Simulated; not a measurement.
# ZrP, PBE: a self-consistent calculation at fixed positions

Program: an electronic-structure code (development build), plane waves with its own PAW datasets. The cell is strained, with displaced atoms. It was generated, and needn't be a real material.

## Input

Lengths are in Å, energies in eV and positions fractional. Keys for the starting density, mixing and convergence are left out.

```yaml
crystal:
  lattice:
    - [0.04696, 2.585586, 2.660813]
    - [2.637205, 0.037626, 2.670147]
    - [2.709155, 2.666869, -0.034323]
  atoms:
    - { symbol: Zr, position: [0.912801, 0.011903, 0.029302] }
    - { symbol: P, position: [0.563653, 0.532775, 0.466526] }
kpoints:
  mp_grid: { grid: [6, 6, 6], shift: [0.5, 0.0, 0.5] }
magnetization:
  spin_polarized: false
scf:
  occupations: { method: fermi_dirac }
  lower_state_search: "off"
hamiltonian:
  pseudopotentials: { kind: paw }
  xc: pbe
basis:
  ecutwfc: 420
```

## Result

- Free energy: -4941.0868 eV per cell, -2470.5434 eV per atom (its zero depends on the PAW datasets)
- Energy extrapolated to zero smearing: -4941.0668 eV per cell
- Valence electrons: 17
- k-points at the start of the run: 108
- Spin: not polarised

Electrons near each atom are the smooth valence density's integral over a sphere (radii in Å: Zr 1.40, P 1.39). The spheres may overlap, only waves up to 11 Å⁻¹ are summed, and the values aren't ionic charges.

| Atom | Electrons |
|---|---|
| Zr 1 | 10.32 |
| P 2 | 5.06 |

Long-wave Fourier components of the smooth valence density, as its integral over the cell times exp(-iG·r), in electrons:

| h k l | d, Å | Re | Im |
|---|---|---|---|
| 0 0 1 | 3.128 | 4.13 | -1.59 |
| 1 1 1 | 3.075 | 4.05 | 2.55 |
| 0 1 0 | 3.015 | 4.10 | -0.05 |
| 1 0 0 | 3.001 | 3.37 | 3.90 |
| 1 1 0 | 2.682 | 5.65 | 1.54 |
| 0 1 1 | 2.648 | 6.23 | -1.29 |
| 1 0 1 | 2.605 | 5.85 | 1.50 |
| 1 1 2 | 1.900 | 3.02 | 0.25 |
| 1 0 -1 | 1.893 | 2.23 | 1.72 |
| 0 1 -1 | 1.884 | 2.79 | 0.22 |
| 1 2 1 | 1.876 | 2.77 | 0.46 |
| 2 1 1 | 1.854 | 1.88 | 1.85 |
| 1 -1 0 | 1.816 | 2.20 | 1.46 |
| 1 1 -1 | 1.629 | 1.69 | 1.02 |

This state isn't known to be the ground state.
